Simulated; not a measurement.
# Fe2Cl2O2, r2SCAN: a self-consistent calculation at fixed positions

Program: an electronic-structure code (development build), plane waves with its own PAW datasets. The cell is a slab in vacuum. It was generated, and needn't be a real material.

## Input

Lengths are in Å, energies in eV and positions fractional. Keys for the starting density, mixing and convergence are left out.

```yaml
crystal:
  lattice:
    - [3.722955, 0.0, 0.0]
    - [0.118866, -3.295854, 0.0]
    - [0.0, 0.0, 20.08396]
  atoms:
    - { symbol: Fe, position: [0.312804, 0.763155, 0.038751], spin: -0.07 }
    - { symbol: Fe, position: [0.776282, 0.252022, 0.354787], spin: 0.07 }
    - { symbol: Cl, position: [0.223234, 0.237327, 0.128449] }
    - { symbol: Cl, position: [0.678104, 0.763058, 0.264567] }
    - { symbol: O, position: [0.289158, 0.234425, 0.37443] }
    - { symbol: O, position: [0.764596, 0.74584, 0.028469] }
kpoints:
  mp_grid: { grid: [5, 6, 1], shift: [0.0, 0.5, 0.0] }
magnetization:
  spin_polarized: true
scf:
  occupations: { method: methfessel_paxton, width: 0.097 }
hamiltonian:
  pseudopotentials: { kind: paw }
  xc: r2scan
basis:
  ecutwfc: 500
```

## Result

- Free energy: -12275.4268 eV per cell, -2045.9045 eV per atom (its zero depends on the PAW datasets)
- Valence electrons: 58
- Spin: collinear
- Total spin moment of the cell: about 0.0 μB

Electrons near each atom are the smooth valence density's integral over a sphere (radii in Å: Fe 1.40, Cl 1.28, O 0.95). The spheres may overlap, only waves up to 11 Å⁻¹ are summed, and the values aren't ionic charges. The spin moments are the program's own, from other spheres that don't overlap.

| Atom | Electrons | Spin moment, μB |
|---|---|---|
| Fe 1 | 15.74 | -3.33 |
| Fe 2 | 15.34 | 3.58 |
| Cl 3 | 6.17 | -0.30 |
| Cl 4 | 6.16 | 0.29 |
| O 5 | 5.61 | 0.48 |
| O 6 | 5.69 | -0.45 |

Long-wave Fourier components of the smooth valence density, as the integral over the cell of the density times exp(-iG·r), in electrons:

| h k l | d, Å | Re | Im |
|---|---|---|---|
| 0 0 1 | 20.084 | 11.5 | -33.5 |
| 0 0 2 | 10.042 | 8.32 | 6.01 |
| 0 0 3 | 6.695 | 30.2 | -20.5 |
| 0 0 4 | 5.021 | -5.96 | -23.2 |
| 0 0 5 | 4.017 | 7.86 | -0.29 |
| 1 0 0 | 3.720 | -4.75 | 0.53 |
| 1 0 1 | 3.658 | 1.19 | -11.3 |
| 1 0 -1 | 3.658 | -8.75 | -14.8 |
| 1 0 2 | 3.489 | -17.3 | -9.95 |
| 1 0 -2 | 3.489 | 12.4 | -13.2 |
| 0 0 6 | 3.347 | 8.88 | -23.1 |
| 0 1 0 | 3.296 | 1.80 | -0.01 |
| 0 1 1 | 3.252 | -7.07 | 22.3 |
| 0 1 -1 | 3.252 | 8.60 | 24.2 |

This state isn't known to be the ground state.
